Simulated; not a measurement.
# LuN, r2SCAN: a self-consistent calculation at fixed positions

Program: an electronic-structure code (development build), plane waves with its own PAW datasets. The cell is a known structure type with other elements put in, at an estimated volume. It was generated, and needn't be a real material.

## Input

Lengths are in Å, energies in eV and positions fractional. Keys for the starting density, mixing and convergence are left out.

```yaml
crystal:
  lattice:
    - [0.0, 2.322731, 2.322731]
    - [2.322731, 0.0, 2.322731]
    - [2.322731, 2.322731, 0.0]
  atoms:
    - { symbol: Lu, position: [0.0, 0.0, 0.0] }
    - { symbol: "N", position: [0.5, 0.5, 0.5] }
kpoints:
  mp_grid: { grid: [7, 7, 7], shift: [0.0, 0.0, 0.0] }
magnetization:
  spin_polarized: false
scf:
  occupations: { method: fermi_dirac, width: 0.1197 }
  lower_state_search: "off"
hamiltonian:
  pseudopotentials: { kind: paw }
  xc: r2scan
basis:
  ecutwfc: 500
```

## Result

- Free energy: -15132.6131 eV per cell, -7566.3066 eV per atom (its zero depends on the PAW datasets)
- Energy extrapolated to zero smearing: -15132.6104 eV per cell
- Valence electrons: 30
- k-points at the start of the run: 20
- Spin: not polarised

Electrons near each atom are the smooth valence density's integral over a sphere (radii in Å: Lu 1.40, N 1.02). The spheres may overlap, only waves up to 11 Å⁻¹ are summed, and the values aren't ionic charges.

| Atom | Electrons |
|---|---|
| Lu 1 | 23.25 |
| N 2 | 5.01 |

Long-wave Fourier components of the smooth valence density, as its integral over the cell times exp(-iG·r), in electrons:

| h k l | d, Å | Re | Im |
|---|---|---|---|
| 0 0 1 | 2.682 | 12.9 | 0.00 |
| 0 1 0 | 2.682 | 12.9 | 0.00 |
| 1 0 0 | 2.682 | 12.9 | 0.00 |
| 1 1 1 | 2.682 | 12.9 | 0.00 |
| 0 1 1 | 2.323 | 17.2 | 0.00 |
| 1 0 1 | 2.323 | 17.2 | 0.00 |
| 1 1 0 | 2.323 | 17.2 | 0.00 |
| 1 2 1 | 1.642 | 11.1 | 0.00 |
| 2 1 1 | 1.642 | 11.1 | 0.00 |
| 0 1 -1 | 1.642 | 11.1 | 0.00 |
| 1 0 -1 | 1.642 | 11.1 | 0.00 |
| 1 1 2 | 1.642 | 11.1 | 0.00 |
| 1 -1 0 | 1.642 | 11.1 | 0.00 |
| 0 1 2 | 1.401 | 6.80 | 0.00 |

This state isn't known to be the ground state.
